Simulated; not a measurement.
# NBa2HEr2V4, a composed functional: a self-consistent calculation at fixed positions

Program: an electronic-structure code (development build), plane waves with its own PAW datasets. The cell is a stack of two films. It was generated, and needn't be a real material.

## Input

Lengths are in Å, energies in eV and positions fractional. Keys for the starting density, mixing and convergence are left out.

```yaml
crystal:
  lattice:
    - [3.890369, 0.002745, -0.005272]
    - [-0.00465, -6.643907, -0.001898]
    - [-0.01317, 0.002799, 9.751569]
  atoms:
    - { symbol: "N", position: [0.511771, 0.091789, 0.083947] }
    - { symbol: Ba, position: [0.004765, 0.250387, 0.28204] }
    - { symbol: Ba, position: [0.521579, 0.806629, 0.280006] }
    - { symbol: H, position: [0.932867, 0.614554, 0.107308] }
    - { symbol: Er, position: [0.283878, 0.747179, 0.876685] }
    - { symbol: Er, position: [0.755191, 0.222389, 0.614277] }
    - { symbol: V, position: [0.223353, 0.063801, 0.52726] }
    - { symbol: V, position: [0.286333, 0.415618, 0.747393] }
    - { symbol: V, position: [0.75204, 0.911442, 0.735648] }
    - { symbol: V, position: [0.672862, 0.562672, 0.4935] }
kpoints:
  mp_grid: { grid: [5, 3, 2], shift: [0.5, 0.0, 0.5] }
magnetization:
  spin_polarized: false
scf:
  occupations: { method: fermi_dirac }
  lower_state_search: "off"
hamiltonian:
  pseudopotentials: { kind: paw }
  xc: { exchange: { slater: 0.71, b88: 0.29 }, correlation: lda }
basis:
  ecutwfc: 420
```

## Result

- Free energy: -47543.6249 eV per cell, -4754.3625 eV per atom (its zero depends on the PAW datasets)
- Energy extrapolated to zero smearing: -47543.0934 eV per cell
- Valence electrons: 122
- k-points at the start of the run: 15
- Spin: not polarised

Electrons near each atom are the smooth valence density's integral over a sphere (radii in Å: N 1.02, Ba 1.40, H 0.66, Er 1.40, V 1.40). The spheres may overlap, only waves up to 11 Å⁻¹ are summed, and the values aren't ionic charges.

| Atom | Electrons |
|---|---|
| N 1 | 4.34 |
| Ba 2 | 7.47 |
| Ba 3 | 7.51 |
| H 4 | 0.57 |
| Er 5 | 20.19 |
| Er 6 | 20.93 |
| V 7 | 12.38 |
| V 8 | 11.97 |
| V 9 | 12.15 |
| V 10 | 11.91 |

Long-wave Fourier components of the smooth valence density, as its integral over the cell times exp(-iG·r), in electrons:

| h k l | d, Å | Re | Im |
|---|---|---|---|
| 0 0 1 | 9.752 | -25.1 | 34.3 |
| 0 1 0 | 6.644 | 8.89 | -2.14 |
| 0 1 -1 | 5.492 | 0.67 | 25.6 |
| 0 1 1 | 5.489 | -2.41 | 25.8 |
| 0 0 2 | 4.876 | -6.76 | -5.23 |
| 0 1 -2 | 3.932 | 35.6 | 7.10 |
| 0 1 2 | 3.930 | -35.3 | -12.9 |
| 1 0 0 | 3.890 | -11.2 | 1.06 |
| 1 0 -1 | 3.617 | -5.70 | -20.7 |
| 1 0 1 | 3.610 | 0.19 | -25.0 |
| 1 -1 0 | 3.359 | -12.1 | 13.1 |
| 1 1 0 | 3.355 | 16.3 | -7.60 |
| 0 2 0 | 3.322 | -14.8 | -4.47 |
| 0 0 3 | 3.251 | -11.5 | 11.9 |

This state isn't known to be the ground state.
